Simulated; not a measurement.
# Ni3B6Yb2, r2SCAN: a self-consistent calculation at fixed positions

Program: an electronic-structure code (development build), plane waves with its own PAW datasets. The cell is strained, with displaced atoms. It was generated, and needn't be a real material.

## Input

Lengths are in Å, energies in eV and positions fractional. Keys for the starting density, mixing and convergence are left out.

```yaml
crystal:
  lattice:
    - [3.615283, 4.16787, 0.014412]
    - [3.716362, -4.257471, -0.032504]
    - [0.008167, -0.018774, -3.502405]
  atoms:
    - { symbol: Ni, position: [0.236323, 0.21125, 0.979053] }
    - { symbol: Ni, position: [0.746446, 0.759729, 0.962915] }
    - { symbol: B, position: [0.366268, 0.060235, 0.54055] }
    - { symbol: B, position: [0.611331, 0.928092, 0.492806] }
    - { symbol: B, position: [0.053973, 0.388265, 0.469359] }
    - { symbol: B, position: [0.925548, 0.627561, 0.453539] }
    - { symbol: B, position: [0.399285, 0.367306, 0.486927] }
    - { symbol: B, position: [0.613907, 0.623665, 0.487751] }
    - { symbol: Yb, position: [0.2519, 0.704525, 0.999961] }
    - { symbol: Yb, position: [0.752217, 0.279215, 0.982772] }
    - { symbol: Ni, position: [0.990168, 0.982494, 0.460113] }
kpoints:
  mp_grid: { grid: [4, 3, 5], shift: [0.5, 0.0, 0.0] }
magnetization:
  spin_polarized: false
scf:
  occupations: { method: fermi_dirac, width: 0.0219 }
  lower_state_search: standard
hamiltonian:
  pseudopotentials: { kind: paw }
  xc: r2scan
basis:
  ecutwfc: 500
```

## Result

- Free energy: -46090.7318 eV per cell, -4190.0665 eV per atom (its zero depends on the PAW datasets)
- Energy extrapolated to zero smearing: -46090.7243 eV per cell
- Valence electrons: 120
- k-points at the start of the run: 30
- Spin: not polarised

Electrons near each atom are the smooth valence density's integral over a sphere (radii in Å: Ni 1.38, B 1.15, Yb 1.40). The spheres may overlap, only waves up to 11 Å⁻¹ are summed, and the values aren't ionic charges.

| Atom | Electrons |
|---|---|
| Ni 1 | 18.38 |
| Ni 2 | 18.53 |
| B 3 | 3.40 |
| B 4 | 3.33 |
| B 5 | 3.22 |
| B 6 | 3.50 |
| B 7 | 3.24 |
| B 8 | 3.51 |
| Yb 9 | 22.31 |
| Yb 10 | 22.32 |
| Ni 11 | 18.39 |

Long-wave Fourier components of the smooth valence density, as its integral over the cell times exp(-iG·r), in electrons:

| h k l | d, Å | Re | Im |
|---|---|---|---|
| 0 1 0 | 5.597 | 9.09 | 2.02 |
| 1 0 0 | 5.464 | 14.7 | 1.27 |
| 1 -1 0 | 4.212 | 9.35 | -0.02 |
| 1 1 0 | 3.665 | 14.8 | -0.77 |
| 0 0 1 | 3.502 | 39.9 | 2.85 |
| 0 1 1 | 2.983 | -14.2 | -3.86 |
| 0 1 -1 | 2.955 | -16.1 | 0.31 |
| 1 0 -1 | 2.953 | -8.01 | 2.65 |
| 1 0 1 | 2.944 | -13.0 | -5.17 |
| 0 2 0 | 2.798 | -37.8 | -4.47 |
| 2 0 0 | 2.732 | -41.4 | -0.20 |
| 1 -1 -1 | 2.707 | -17.8 | 2.05 |
| 1 -1 1 | 2.679 | -17.0 | 1.63 |
| 1 -2 0 | 2.643 | 30.9 | -4.47 |

This state isn't known to be the ground state.
